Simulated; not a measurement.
# MgCl2O2H4, PBE: a self-consistent calculation at fixed positions

Program: an electronic-structure code (development build), plane waves with its own PAW datasets. The cell is strained, with displaced atoms. It was generated, and needn't be a real material.

## Input

Lengths are in Å, energies in eV and positions fractional. Keys for the starting density, mixing and convergence are left out.

```yaml
crystal:
  lattice:
    - [3.72743, 4.302947, -0.137758]
    - [3.781393, -4.349699, 0.000339]
    - [0.617356, 0.054716, -3.67137]
  atoms:
    - { symbol: Mg, position: [0.004411, 0.99231, 0.99679] }
    - { symbol: Cl, position: [0.228422, 0.231502, 0.447642] }
    - { symbol: Cl, position: [0.761019, 0.752597, 0.542146] }
    - { symbol: O, position: [0.224207, 0.757031, 0.001766] }
    - { symbol: O, position: [0.760597, 0.229296, 0.01152] }
    - { symbol: H, position: [0.407417, 0.792102, 0.981712] }
    - { symbol: H, position: [0.197149, 0.590776, 0.018909] }
    - { symbol: H, position: [0.580182, 0.190631, 0.024553] }
    - { symbol: H, position: [0.802919, 0.399894, 0.985638] }
kpoints:
  mp_grid: { grid: [3, 3, 5], shift: [0.0, 0.0, 0.5] }
magnetization:
  spin_polarized: false
scf:
  occupations: { method: fermi_dirac }
  lower_state_search: "off"
hamiltonian:
  pseudopotentials: { kind: paw }
  xc: pbe
basis:
  ecutwfc: 420
```

## Result

- Free energy: -5287.6478 eV per cell, -587.5164 eV per atom (its zero depends on the PAW datasets)
- Energy extrapolated to zero smearing: -5287.6478 eV per cell
- Valence electrons: 40
- k-points at the start of the run: 23
- Spin: not polarised

Electrons near each atom are the smooth valence density's integral over a sphere (radii in Å: Mg 1.40, Cl 1.28, O 0.95, H 0.66). The spheres may overlap, only waves up to 11 Å⁻¹ are summed, and the values aren't ionic charges.

| Atom | Electrons |
|---|---|
| Mg 1 | 9.26 |
| Cl 2 | 6.26 |
| Cl 3 | 6.25 |
| O 4 | 6.01 |
| O 5 | 5.98 |
| H 6 | 0.90 |
| H 7 | 1.10 |
| H 8 | 0.92 |
| H 9 | 1.03 |

Long-wave Fourier components of the smooth valence density, as its integral over the cell times exp(-iG·r), in electrons:

| h k l | d, Å | Re | Im |
|---|---|---|---|
| 0 1 0 | 5.665 | 9.64 | 0.48 |
| 1 0 0 | 5.566 | 10.3 | -0.15 |
| 1 -1 0 | 4.324 | 5.78 | -0.79 |
| 1 1 0 | 3.691 | 9.55 | 0.37 |
| 0 0 1 | 3.658 | 11.0 | -0.58 |
| 1 0 1 | 3.309 | 5.00 | -0.28 |
| 0 1 1 | 3.257 | 4.39 | 0.27 |
| 0 1 -1 | 2.917 | 9.12 | 0.31 |
| 1 1 1 | 2.876 | 22.4 | 1.43 |
| 1 0 -1 | 2.855 | 8.44 | -0.31 |
| 1 -1 1 | 2.838 | -9.11 | -0.12 |
| 0 2 0 | 2.832 | -8.64 | -0.79 |
| 2 0 0 | 2.783 | -8.10 | -1.58 |
| 1 -1 -1 | 2.749 | -8.82 | -0.74 |

This state isn't known to be the ground state.
